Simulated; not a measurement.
# Cu2Pr2Rh4, PBE +U: a self-consistent calculation at fixed positions

Program: an electronic-structure code (development build), plane waves with its own PAW datasets. The cell is a known structure type with other elements put in, at an estimated volume. It was generated, and needn't be a real material.

## Input

Lengths are in Å, energies in eV and positions fractional. Keys for the starting density, mixing and convergence are left out.

```yaml
crystal:
  lattice:
    - [4.05244623, 0.0, 0.0]
    - [2.02622262, -4.87169302, 0.0]
    - [0.0, 0.0, -6.79573903]
  atoms:
    - { symbol: Cu, position: [0.788, 0.424, 0.75] }
    - { symbol: Cu, position: [0.212, 0.576, 0.25] }
    - { symbol: Pr, position: [0.067, 0.866, 0.75] }
    - { symbol: Pr, position: [0.933, 0.134, 0.25] }
    - { symbol: Rh, position: [0.359, 0.282, 0.95] }
    - { symbol: Rh, position: [0.641, 0.718, 0.45] }
    - { symbol: Rh, position: [0.641, 0.718, 0.05] }
    - { symbol: Rh, position: [0.359, 0.282, 0.55] }
kpoints:
  mp_grid: { grid: [5, 4, 3], shift: [0.5, 0.0, 0.5] }
magnetization:
  spin_polarized: true
scf:
  occupations: { method: fermi_dirac }
hamiltonian:
  pseudopotentials: { kind: paw }
  xc: pbe
  hubbard:
    projectors: all-electron-ortho-atomic
    sites:
      - { species: Cu, l: d, u_eff: 2.84 }
      - { species: Pr, l: f, u_eff: 4.55 }
      - { species: Rh, l: d, u_eff: 3.47 }
basis:
  ecutwfc: 420
```

## Result

- Free energy: -52722.1394 eV per cell, -6590.2674 eV per atom (its zero depends on the PAW datasets)
- Energy extrapolated to zero smearing: -52722.0650 eV per cell
- Valence electrons: 132
- k-points at the start of the run: 22
- Spin: collinear
- Total spin moment of the cell: about 3.9 μB

Electrons near each atom are the smooth valence density's integral over a sphere (radii in Å: Cu 1.40, Pr 1.40, Rh 1.40). The spheres may overlap, only waves up to 11 Å⁻¹ are summed, and the values aren't ionic charges. The spin moments are the program's own, from other spheres that don't overlap.

| Atom | Electrons | Spin moment, μB |
|---|---|---|
| Cu 1 | 18.98 | 0.00 |
| Cu 2 | 18.98 | 0.00 |
| Pr 3 | 10.48 | 1.97 |
| Pr 4 | 10.48 | 1.97 |
| Rh 5 | 16.45 | -0.06 |
| Rh 6 | 16.45 | -0.06 |
| Rh 7 | 16.45 | -0.06 |
| Rh 8 | 16.45 | -0.06 |

Long-wave Fourier components of the smooth valence density, as its integral over the cell times exp(-iG·r), in electrons:

| h k l | d, Å | Re | Im |
|---|---|---|---|
| 0 1 0 | 4.872 | -29.5 | 0.00 |
| 0 1 1 | 3.959 | 19.1 | 0.00 |
| 0 1 -1 | 3.959 | -19.1 | 0.00 |
| 1 0 0 | 3.742 | -11.1 | 0.00 |
| 1 1 0 | 3.742 | -11.1 | 0.00 |
| 0 0 2 | 3.398 | -5.38 | 0.00 |
| 1 0 1 | 3.278 | -13.3 | 0.00 |
| 1 0 -1 | 3.278 | 13.3 | 0.00 |
| 1 1 1 | 3.278 | 13.3 | 0.00 |
| 1 1 -1 | 3.278 | -13.3 | 0.00 |
| 0 1 2 | 2.787 | 11.8 | 0.00 |
| 0 1 -2 | 2.787 | 11.8 | 0.00 |
| 1 -1 0 | 2.534 | 17.4 | 0.00 |
| 1 2 0 | 2.534 | 17.4 | 0.00 |

This state isn't known to be the ground state. An open f shell has many self-consistent states, and a run often ends in a higher one.
